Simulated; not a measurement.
# SbCdRu2, PBE: a self-consistent calculation at fixed positions

Program: an electronic-structure code (development build), plane waves with its own PAW datasets. The cell is a known structure type with other elements put in, then strained and with its atoms displaced. It was generated, and needn't be a real material.

## Input

Lengths are in Å, energies in eV and positions fractional. Keys for the starting density, mixing and convergence are left out.

```yaml
crystal:
  lattice:
    - [0.19813, 3.478978, 3.636402]
    - [3.474772, 0.201609, 3.632923]
    - [3.467596, 3.468323, 0.208785]
  atoms:
    - { symbol: Sb, position: [0.004493, 0.983507, 0.004596] }
    - { symbol: Cd, position: [0.51272, 0.498329, 0.490612] }
    - { symbol: Ru, position: [0.244134, 0.249182, 0.251724] }
    - { symbol: Ru, position: [0.749696, 0.757475, 0.751715] }
kpoints:
  mp_grid: { grid: [5, 5, 5], shift: [0.0, 0.0, 0.0] }
magnetization:
  spin_polarized: false
scf:
  occupations: { method: fermi_dirac }
  lower_state_search: "off"
hamiltonian:
  pseudopotentials: { kind: paw }
  xc: pbe
basis:
  ecutwfc: 420
```

## Result

- Free energy: -26494.7163 eV per cell, -6623.6791 eV per atom (its zero depends on the PAW datasets)
- Energy extrapolated to zero smearing: -26494.6573 eV per cell
- Valence electrons: 67
- k-points at the start of the run: 63
- Spin: not polarised

Electrons near each atom are the smooth valence density's integral over a sphere (radii in Å: Sb 1.40, Cd 1.40, Ru 1.40). The spheres may overlap, only waves up to 11 Å⁻¹ are summed, and the values aren't ionic charges.

| Atom | Electrons |
|---|---|
| Sb 1 | 12.99 |
| Cd 2 | 18.78 |
| Ru 3 | 14.83 |
| Ru 4 | 14.82 |

Long-wave Fourier components of the smooth valence density, as its integral over the cell times exp(-iG·r), in electrons:

| h k l | d, Å | Re | Im |
|---|---|---|---|
| 1 1 1 | 4.186 | -6.08 | 0.69 |
| 1 0 0 | 3.874 | -4.49 | 0.95 |
| 0 1 0 | 3.869 | -4.39 | 0.91 |
| 0 0 1 | 3.868 | -4.92 | -1.22 |
| 1 1 0 | 3.521 | 2.73 | -0.24 |
| 1 0 1 | 3.364 | 2.83 | -1.05 |
| 0 1 1 | 3.364 | 2.80 | 2.42 |
| 2 1 1 | 2.507 | 35.1 | -0.81 |
| 1 2 1 | 2.505 | 35.0 | 0.58 |
| 1 1 2 | 2.446 | 34.2 | 0.33 |
| 1 0 -1 | 2.366 | 32.8 | -1.08 |
| 0 1 -1 | 2.364 | 32.8 | 0.24 |
| 1 -1 0 | 2.317 | 32.0 | -1.30 |
| 2 2 1 | 2.189 | -2.62 | 1.60 |

This state isn't known to be the ground state.
